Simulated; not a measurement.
# Cs3GaF6, a composed functional: a self-consistent calculation at fixed positions

Program: an electronic-structure code (development build), plane waves with its own PAW datasets. The cell is strained, with displaced atoms. It was generated, and needn't be a real material.

## Input

Lengths are in Å, energies in eV and positions fractional. Keys for the starting density, mixing and convergence are left out.

```yaml
crystal:
  lattice:
    - [0.173852, 4.662794, 4.537796]
    - [4.806165, -0.034953, 4.746601]
    - [4.657533, 4.722967, 0.113679]
  atoms:
    - { symbol: Cs, position: [0.732194, 0.777455, 0.785549] }
    - { symbol: Cs, position: [0.282781, 0.255525, 0.206025] }
    - { symbol: Cs, position: [0.016652, 0.011155, 0.009645] }
    - { symbol: Ga, position: [0.493278, 0.519194, 0.452528] }
    - { symbol: F, position: [0.290032, 0.706613, 0.70574] }
    - { symbol: F, position: [0.737219, 0.290047, 0.685046] }
    - { symbol: F, position: [0.732741, 0.305285, 0.295325] }
    - { symbol: F, position: [0.279754, 0.729031, 0.302719] }
    - { symbol: F, position: [0.729568, 0.696283, 0.293938] }
    - { symbol: F, position: [0.290782, 0.321232, 0.68566] }
kpoints:
  mp_grid: { grid: [4, 3, 4], shift: [0.0, 0.0, 0.5] }
magnetization:
  spin_polarized: false
scf:
  occupations: { method: fermi_dirac }
  lower_state_search: "off"
hamiltonian:
  pseudopotentials: { kind: paw }
  xc:
    exchange: { pbe: { weight: 1.0, kappa: 1.21, mu: 0.1887 } }
    correlation: { pbe: { weight: 1.0, beta: 0.0361 } }
basis:
  ecutwfc: 420
```

## Result

- Free energy: -25632.9434 eV per cell, -2563.2943 eV per atom (its zero depends on the PAW datasets)
- Energy extrapolated to zero smearing: -25632.9434 eV per cell
- Valence electrons: 82
- k-points at the start of the run: 24
- Spin: not polarised

Electrons near each atom are the smooth valence density's integral over a sphere (radii in Å: Cs 1.40, Ga 1.40, F 0.96). The spheres may overlap, only waves up to 11 Å⁻¹ are summed, and the values aren't ionic charges.

| Atom | Electrons |
|---|---|
| Cs 1 | 6.69 |
| Cs 2 | 6.68 |
| Cs 3 | 6.78 |
| Ga 4 | 13.65 |
| F 5 | 6.70 |
| F 6 | 6.68 |
| F 7 | 6.78 |
| F 8 | 6.80 |
| F 9 | 6.71 |
| F 10 | 6.75 |

Long-wave Fourier components of the smooth valence density, as its integral over the cell times exp(-iG·r), in electrons:

| h k l | d, Å | Re | Im |
|---|---|---|---|
| 0 1 0 | 5.517 | -15.6 | 1.35 |
| 1 1 1 | 5.462 | -19.3 | -2.31 |
| 0 0 1 | 5.281 | -14.3 | -3.79 |
| 1 0 0 | 5.191 | -13.4 | -0.51 |
| 1 0 1 | 4.710 | 18.9 | 2.02 |
| 0 1 1 | 4.636 | 20.5 | 2.21 |
| 1 1 0 | 4.576 | 20.1 | -1.76 |
| 1 2 1 | 3.377 | 13.5 | -1.07 |
| 0 1 -1 | 3.317 | 12.4 | -3.11 |
| 1 1 2 | 3.315 | 11.8 | 4.34 |
| 1 -1 0 | 3.293 | 9.82 | 1.95 |
| 2 1 1 | 3.248 | 9.45 | 0.55 |
| 1 0 -1 | 3.149 | 9.32 | -1.96 |
| 1 -1 1 | 2.859 | -5.85 | -4.12 |

This state isn't known to be the ground state.
